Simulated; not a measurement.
# Na3Ba3O6, r2SCAN: a self-consistent calculation at fixed positions

Program: an electronic-structure code (development build), plane waves with its own PAW datasets. The cell is a known structure type with other elements put in, at an estimated volume. It was generated, and needn't be a real material.

## Input

Lengths are in Å, energies in eV and positions fractional. Keys for the starting density, mixing and convergence are left out.

```yaml
crystal:
  lattice:
    - [6.1835, 0.0, 0.0]
    - [-3.09175, 5.355069, 0.0]
    - [0.0, 0.0, 7.113667]
  atoms:
    - { symbol: Na, position: [0.5, 0.0, 0.3333] }
    - { symbol: Na, position: [0.0, 0.5, 0.66663] }
    - { symbol: Na, position: [0.5, 0.5, 0.99997] }
    - { symbol: Ba, position: [0.65, 0.0, 0.8333] }
    - { symbol: Ba, position: [0.0, 0.65, 0.16663] }
    - { symbol: Ba, position: [0.35, 0.35, 0.49997] }
    - { symbol: O, position: [0.41, 0.19, 0.15] }
    - { symbol: O, position: [0.81, 0.22, 0.48333] }
    - { symbol: O, position: [0.78, 0.59, 0.81667] }
    - { symbol: O, position: [0.19, 0.41, 0.85] }
    - { symbol: O, position: [0.22, 0.81, 0.51667] }
    - { symbol: O, position: [0.59, 0.78, 0.18333] }
kpoints:
  mp_grid: { grid: [4, 4, 3], shift: [0.0, 0.0, 0.0] }
magnetization:
  spin_polarized: false
scf:
  occupations: { method: fermi_dirac }
  lower_state_search: "off"
hamiltonian:
  pseudopotentials: { kind: paw }
  xc: r2scan
basis:
  ecutwfc: 500
```

## Result

- Free energy: -25770.8688 eV per cell, -2147.5724 eV per atom (its zero depends on the PAW datasets)
- Energy extrapolated to zero smearing: -25770.5918 eV per cell
- Valence electrons: 93
- k-points at the start of the run: 10
- Spin: not polarised

Electrons near each atom are the smooth valence density's integral over a sphere (radii in Å: Na 1.40, Ba 1.40, O 0.95). The spheres may overlap, only waves up to 11 Å⁻¹ are summed, and the values aren't ionic charges.

| Atom | Electrons |
|---|---|
| Na 1 | 9.29 |
| Na 2 | 9.29 |
| Na 3 | 9.29 |
| Ba 4 | 7.31 |
| Ba 5 | 7.31 |
| Ba 6 | 7.31 |
| O 7 | 5.53 |
| O 8 | 5.53 |
| O 9 | 5.53 |
| O 10 | 5.53 |
| O 11 | 5.53 |
| O 12 | 5.53 |

Long-wave Fourier components of the smooth valence density, as its integral over the cell times exp(-iG·r), in electrons:

| h k l | d, Å | Re | Im |
|---|---|---|---|
| 0 1 0 | 5.355 | -12.4 | 0.00 |
| 1 0 0 | 5.355 | -12.4 | 0.00 |
| 1 -1 0 | 5.355 | -12.4 | 0.00 |
| 0 1 1 | 4.278 | -5.85 | -10.1 |
| 0 1 -1 | 4.278 | -12.4 | 21.5 |
| 1 0 1 | 4.278 | -12.4 | 21.5 |
| 1 0 -1 | 4.278 | -5.85 | -10.1 |
| 1 -1 1 | 4.278 | 11.7 | 0.00 |
| 1 -1 -1 | 4.278 | 24.9 | 0.00 |
| 1 1 0 | 3.092 | -16.9 | 6.25 |
| 1 -2 0 | 3.092 | -16.9 | 6.25 |
| 2 -1 0 | 3.092 | -16.9 | -6.25 |
| 0 1 2 | 2.963 | -0.22 | 0.37 |
| 0 1 -2 | 2.963 | -8.14 | -14.1 |

This state isn't known to be the ground state.
